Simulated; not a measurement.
# PdLu3N, PBE with spin-orbit coupling: a self-consistent calculation at fixed positions

Program: an electronic-structure code (development build), plane waves with its own PAW datasets. The cell is a known structure type with other elements put in, then strained and with its atoms displaced. It was generated, and needn't be a real material.

## Input

Lengths are in Å, energies in eV and positions fractional. Keys for the starting density, mixing and convergence are left out.

```yaml
crystal:
  lattice:
    - [4.559417, -0.003629, -0.001597]
    - [-0.003629, 4.41594, -0.053871]
    - [-0.001597, -0.053871, 4.505371]
  atoms:
    - { symbol: Pd, position: [0.039239, 0.973658, 0.980598], spin: 1, spin_axis: [-0.00035, -0.01196, 0.99993] }
    - { symbol: Lu, position: [0.968877, 0.523599, 0.544494] }
    - { symbol: Lu, position: [0.485124, 0.010952, 0.50906] }
    - { symbol: Lu, position: [0.509964, 0.529733, 0.00237] }
    - { symbol: "N", position: [0.487714, 0.503409, 0.498723] }
kpoints:
  mp_grid: { grid: [4, 4, 4], shift: [0.0, 0.5, 0.0] }
magnetization:
  noncollinear: true
  spin_orbit: true
scf:
  occupations: { method: methfessel_paxton, width: 0.0122 }
hamiltonian:
  pseudopotentials: { kind: paw_fr }
  xc: pbe
basis:
  ecutwfc: 420
```

## Result

- Free energy: -51611.7042 eV per cell, -10322.3408 eV per atom (its zero depends on the PAW datasets)
- Energy extrapolated to zero smearing: -51611.7042 eV per cell
- Valence electrons: 98
- k-points at the start of the run: 64
- Spin: spinor wavefunctions, with every site's spin moment under 0.01 μB

Electrons near each atom are the smooth valence density's integral over a sphere (radii in Å: Pd 1.40, Lu 1.40, N 1.02). The spheres may overlap, only waves up to 11 Å⁻¹ are summed, and the values aren't ionic charges.

| Atom | Electrons |
|---|---|
| Pd 1 | 17.28 |
| Lu 2 | 23.15 |
| Lu 3 | 23.21 |
| Lu 4 | 23.16 |
| N 5 | 5.10 |

Long-wave Fourier components of the smooth valence density, as its integral over the cell times exp(-iG·r), in electrons:

| h k l | d, Å | Re | Im |
|---|---|---|---|
| 1 0 0 | 4.559 | -10.9 | -0.57 |
| 0 0 1 | 4.504 | -9.45 | 8.37 |
| 0 1 0 | 4.415 | -9.76 | 7.97 |
| 1 0 -1 | 3.205 | -0.94 | -8.84 |
| 1 0 1 | 3.203 | -1.95 | 2.31 |
| 0 1 -1 | 3.192 | -1.90 | 6.01 |
| 1 -1 0 | 3.174 | -1.86 | -11.2 |
| 1 1 0 | 3.169 | -2.53 | -6.41 |
| 0 1 1 | 3.116 | -3.53 | 1.84 |
| 1 -1 1 | 2.616 | 53.7 | 1.14 |
| 1 1 -1 | 2.614 | 52.8 | 0.47 |
| 1 -1 -1 | 2.574 | 48.8 | 9.20 |
| 1 1 1 | 2.570 | 52.7 | -7.89 |
| 2 0 0 | 2.280 | 51.4 | 2.49 |

This state isn't known to be the ground state.
